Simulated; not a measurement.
# Cd2O2F6MgPd, PBE: a self-consistent calculation at fixed positions

Program: an electronic-structure code (development build), plane waves with its own PAW datasets. The cell is a stack of two films. It was generated, and needn't be a real material.

## Input

Lengths are in Å, energies in eV and positions fractional. Keys for the starting density, mixing and convergence are left out.

```yaml
crystal:
  lattice:
    - [4.053872, -0.082924, -0.02984]
    - [-1.951076, -3.731567, 2.3e-05]
    - [-0.070351, 0.038392, 9.493878]
  atoms:
    - { symbol: Cd, position: [0.312985, 0.402649, 0.124175] }
    - { symbol: Cd, position: [0.973435, 0.733986, 0.293011] }
    - { symbol: O, position: [0.965623, 0.714868, 0.042357] }
    - { symbol: O, position: [0.646517, 0.06239, 0.212566] }
    - { symbol: F, position: [0.011504, 0.752359, 0.534914] }
    - { symbol: F, position: [0.906841, 0.58313, 0.923112] }
    - { symbol: F, position: [0.499029, 0.67667, 0.710083] }
    - { symbol: F, position: [0.454338, 0.273095, 0.381043] }
    - { symbol: F, position: [0.918167, 0.169352, 0.619942] }
    - { symbol: F, position: [0.322323, 0.062197, 0.828734] }
    - { symbol: Mg, position: [0.228315, 0.508483, 0.455813] }
    - { symbol: Pd, position: [0.906802, 0.870582, 0.772311], spin: 1.0 }
kpoints:
  mp_grid: { grid: [5, 5, 2], shift: [0.5, 0.0, 0.5] }
magnetization:
  spin_polarized: true
scf:
  occupations: { method: fermi_dirac, width: 0.1492 }
hamiltonian:
  pseudopotentials: { kind: paw }
  xc: pbe
basis:
  ecutwfc: 420
```

## Result

- Free energy: -31373.9284 eV per cell, -2614.4940 eV per atom (its zero depends on the PAW datasets)
- Energy extrapolated to zero smearing: -31373.7878 eV per cell
- Valence electrons: 122
- k-points at the start of the run: 25
- Spin: collinear
- Total spin moment of the cell: about 0.5 μB

Electrons near each atom are the smooth valence density's integral over a sphere (radii in Å: Cd 1.40, O 0.95, F 0.96, Mg 1.40, Pd 1.40). The spheres may overlap, only waves up to 11 Å⁻¹ are summed, and the values aren't ionic charges. The spin moments are the program's own, from other spheres that don't overlap.

| Atom | Electrons | Spin moment, μB |
|---|---|---|
| Cd 1 | 18.56 | 0.00 |
| Cd 2 | 18.81 | 0.00 |
| O 3 | 6.09 | 0.00 |
| O 4 | 5.46 | 0.00 |
| F 5 | 6.76 | 0.00 |
| F 6 | 7.19 | 0.00 |
| F 7 | 7.05 | 0.08 |
| F 8 | 6.77 | 0.00 |
| F 9 | 6.77 | 0.00 |
| F 10 | 7.04 | 0.07 |
| Mg 11 | 10.20 | 0.00 |
| Pd 12 | 20.08 | 0.18 |

Long-wave Fourier components of the smooth valence density, as its integral over the cell times exp(-iG·r), in electrons:

| h k l | d, Å | Re | Im |
|---|---|---|---|
| 0 0 1 | 9.493 | -0.51 | -7.27 |
| 0 0 2 | 4.746 | -20.5 | -0.33 |
| 0 1 0 | 3.771 | -8.94 | 20.0 |
| 1 0 0 | 3.631 | 24.3 | -8.07 |
| 0 1 -1 | 3.513 | 5.39 | -21.6 |
| 1 -1 0 | 3.510 | 21.7 | -15.6 |
| 0 1 1 | 3.495 | -9.67 | 16.5 |
| 1 0 -1 | 3.410 | 7.24 | -5.01 |
| 1 0 1 | 3.372 | -16.3 | 4.33 |
| 1 -1 -1 | 3.302 | 12.4 | -11.0 |
| 1 -1 1 | 3.283 | -0.37 | 1.09 |
| 0 0 3 | 3.164 | -7.89 | -12.2 |
| 0 1 -2 | 2.963 | -9.03 | -16.8 |
| 0 1 2 | 2.942 | -30.2 | -5.84 |

This state isn't known to be the ground state.
